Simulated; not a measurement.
# ZnAg, a composed functional: a self-consistent calculation at fixed positions

Program: an electronic-structure code (development build), plane waves with its own PAW datasets. The cell matches entry 1509567 of the Crystallography Open Database, at 1.046 times its volume per atom.

## Input

Lengths are in Å, energies in eV and positions fractional. Keys for the starting density, mixing and convergence are left out.

```yaml
crystal:
  lattice:
    - [3.134863, 0.0, 0.0]
    - [0.0, 3.134863, 0.0]
    - [0.0, 0.0, 3.134863]
  atoms:
    - { symbol: Zn, position: [0.5, 0.5, 0.5] }
    - { symbol: Ag, position: [0.0, 0.0, 0.0] }
kpoints:
  mp_grid: { grid: [4, 4, 4], shift: [0, 0, 0] }
magnetization:
  spin_polarized: false
scf:
  occupations: { method: fermi_dirac, width: 0.1121 }
hamiltonian:
  pseudopotentials: { kind: paw }
  xc: { exchange: pbe, correlation: pbe, exx: { coeff: 0.371 } }
basis:
  ecutwfc: 420
```

## Result

The hybrid ran on the mesh above. Its free energy and density were then corrected to a 6×6×6 mesh, by adding the change that a PBE run showed between the two meshes.

- Free energy: -10913.6851 eV per cell, -5456.8425 eV per atom (its zero depends on the PAW datasets)
- Valence electrons: 31
- k-points at the start of the run: 10
- Spin: not polarised

Electrons near each atom are the smooth valence density's integral over a sphere (radii in Å: Zn 1.40, Ag 1.40). The spheres may overlap, only waves up to 11 Å⁻¹ are summed, and the values aren't ionic charges.

| Atom | Electrons |
|---|---|
| Zn 1 | 11.38 |
| Ag 2 | 18.23 |

Long-wave Fourier components of the smooth valence density, as its integral over the cell times exp(-iG·r), in electrons:

| h k l | d, Å | Re | Im |
|---|---|---|---|
| 0 0 1 | 3.135 | 4.40 | 0.00 |
| 0 1 0 | 3.135 | 4.40 | 0.00 |
| 1 0 0 | 3.135 | 4.40 | 0.00 |
| 0 1 1 | 2.217 | 16.5 | 0.00 |
| 0 1 -1 | 2.217 | 16.5 | 0.00 |
| 1 0 1 | 2.217 | 16.5 | 0.00 |
| 1 0 -1 | 2.217 | 16.5 | 0.00 |
| 1 1 0 | 2.217 | 16.5 | 0.00 |
| 1 -1 0 | 2.217 | 16.5 | 0.00 |
| 1 1 1 | 1.810 | 1.30 | 0.00 |
| 1 1 -1 | 1.810 | 1.30 | 0.00 |
| 1 -1 1 | 1.810 | 1.30 | 0.00 |
| 1 -1 -1 | 1.810 | 1.30 | 0.00 |
| 0 0 2 | 1.567 | 10.7 | 0.00 |

This state isn't known to be the ground state.
